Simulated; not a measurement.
# In2Ag2La, r2SCAN0: a self-consistent calculation at fixed positions

Program: an electronic-structure code (development build), plane waves with its own PAW datasets. The cell is a known structure type with other elements put in, at an estimated volume. It was generated, and needn't be a real material.

## Input

Lengths are in Å, energies in eV and positions fractional. Keys for the starting density, mixing and convergence are left out.

```yaml
crystal:
  lattice:
    - [0.0, 4.699151, 0.0]
    - [4.699151, 0.0, 0.0]
    - [2.349575, 2.349575, -5.72874]
  atoms:
    - { symbol: In, position: [0.386, 0.386, 0.228] }
    - { symbol: In, position: [0.614, 0.614, 0.772] }
    - { symbol: Ag, position: [0.75, 0.25, 0.5] }
    - { symbol: Ag, position: [0.25, 0.75, 0.5] }
    - { symbol: La, position: [0.0, 0.0, 0.0] }
kpoints:
  mp_grid: { grid: [3, 3, 2], shift: [0, 0, 0] }
magnetization:
  spin_polarized: false
scf:
  occupations: { method: fermi_dirac }
hamiltonian:
  pseudopotentials: { kind: paw }
  xc: r2scan0
basis:
  ecutwfc: 500
```

## Result

The hybrid ran on the mesh above. Its free energy and density were then corrected to a 4×4×3 mesh, by adding the change that an r2SCAN run showed between the two meshes.

- Free energy: -32696.3156 eV per cell, -6539.2631 eV per atom (its zero depends on the PAW datasets)
- Valence electrons: 75
- k-points at the start of the run: 8
- Spin: not polarised

Electrons near each atom are the smooth valence density's integral over a sphere (radii in Å: In 1.40, Ag 1.40, La 1.40). The spheres may overlap, only waves up to 11 Å⁻¹ are summed, and the values aren't ionic charges.

| Atom | Electrons |
|---|---|
| In 1 | 11.60 |
| In 2 | 11.60 |
| Ag 3 | 18.09 |
| Ag 4 | 18.09 |
| La 5 | 8.02 |

Long-wave Fourier components of the smooth valence density, as its integral over the cell times exp(-iG·r), in electrons:

| h k l | d, Å | Re | Im |
|---|---|---|---|
| 0 0 1 | 5.729 | -22.8 | 0.00 |
| 0 1 0 | 4.348 | -8.46 | 0.00 |
| 0 1 1 | 4.348 | -8.47 | 0.00 |
| 1 0 0 | 4.348 | -8.46 | 0.00 |
| 1 0 1 | 4.348 | -8.47 | 0.00 |
| 1 -1 0 | 3.323 | -6.19 | 0.00 |
| 1 1 1 | 3.323 | -6.15 | 0.00 |
| 0 1 2 | 2.964 | 11.9 | 0.00 |
| 0 1 -1 | 2.964 | 12.0 | 0.00 |
| 1 0 2 | 2.964 | 11.9 | 0.00 |
| 1 0 -1 | 2.964 | 12.0 | 0.00 |
| 1 1 0 | 2.874 | 30.1 | 0.00 |
| 1 1 2 | 2.874 | 30.1 | 0.00 |
| 1 -1 1 | 2.874 | 30.1 | 0.00 |

This state isn't known to be the ground state.
